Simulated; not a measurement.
# Tb6As6, a composed functional: a self-consistent calculation at fixed positions

Program: an electronic-structure code (development build), plane waves with its own PAW datasets. The cell is a known structure type with other elements put in, then strained and with its atoms displaced. It was generated, and needn't be a real material.

## Input

Lengths are in Å, energies in eV and positions fractional. Keys for the starting density, mixing and convergence are left out.

```yaml
crystal:
  lattice:
    - [7.789015, 0.09757, -0.050678]
    - [-3.810009, 6.692394, 0.254849]
    - [-0.038186, 0.199689, 5.933268]
  atoms:
    - { symbol: Tb, position: [0.654199, 0.975661, 0.464336] }
    - { symbol: Tb, position: [0.357803, 0.377696, 0.508695] }
    - { symbol: Tb, position: [0.024514, 0.664886, 0.473698] }
    - { symbol: As, position: [0.977882, 0.981324, 0.311998] }
    - { symbol: As, position: [0.966268, 0.988431, 0.703126] }
    - { symbol: As, position: [0.332403, 0.662664, 0.234027] }
    - { symbol: As, position: [0.340084, 0.68093, 0.779261] }
    - { symbol: As, position: [0.666201, 0.333754, 0.182617] }
    - { symbol: As, position: [0.659271, 0.329162, 0.797664] }
    - { symbol: Tb, position: [0.303364, 0.003824, 0.005653] }
    - { symbol: Tb, position: [0.646766, 0.669812, 0.034701] }
    - { symbol: Tb, position: [0.001228, 0.326665, 0.023808] }
kpoints:
  mp_grid: { grid: [3, 3, 3], shift: [0.0, 0.5, 0.0] }
magnetization:
  spin_polarized: false
scf:
  occupations: { method: fermi_dirac }
  lower_state_search: standard
hamiltonian:
  pseudopotentials: { kind: paw }
  xc: { exchange: r2scan, correlation: pbe }
basis:
  ecutwfc: 500
```

## Result

- Free energy: -88899.8314 eV per cell, -7408.3193 eV per atom (its zero depends on the PAW datasets)
- Energy extrapolated to zero smearing: -88899.4106 eV per cell
- Valence electrons: 204
- k-points at the start of the run: 14
- Spin: not polarised

Electrons near each atom are the smooth valence density's integral over a sphere (radii in Å: Tb 1.40, As 1.40). The spheres may overlap, only waves up to 11 Å⁻¹ are summed, and the values aren't ionic charges.

| Atom | Electrons |
|---|---|
| Tb 1 | 16.85 |
| Tb 2 | 16.77 |
| Tb 3 | 16.79 |
| As 4 | 14.44 |
| As 5 | 14.30 |
| As 6 | 14.41 |
| As 7 | 14.26 |
| As 8 | 14.40 |
| As 9 | 14.30 |
| Tb 10 | 16.76 |
| Tb 11 | 16.87 |
| Tb 12 | 16.78 |

Long-wave Fourier components of the smooth valence density, as its integral over the cell times exp(-iG·r), in electrons:

| h k l | d, Å | Re | Im |
|---|---|---|---|
| 1 0 0 | 6.816 | -3.85 | 0.23 |
| 0 1 0 | 6.728 | -2.24 | 7.74 |
| 1 -1 0 | 6.666 | 2.33 | 7.55 |
| 0 0 1 | 5.923 | 4.34 | -11.0 |
| 0 1 1 | 4.603 | -4.85 | -9.32 |
| 1 -1 -1 | 4.532 | -13.0 | -9.13 |
| 1 0 1 | 4.520 | -7.07 | 0.33 |
| 1 0 -1 | 4.423 | -13.9 | 4.40 |
| 1 -1 1 | 4.330 | -7.72 | -6.44 |
| 0 1 -1 | 4.303 | -13.7 | -11.5 |
| 1 1 0 | 3.931 | 36.8 | 4.85 |
| 2 -1 0 | 3.893 | 18.2 | 4.14 |
| 1 -2 0 | 3.844 | 33.6 | -2.24 |
| 2 0 0 | 3.408 | 4.39 | -0.36 |

This state isn't known to be the ground state.
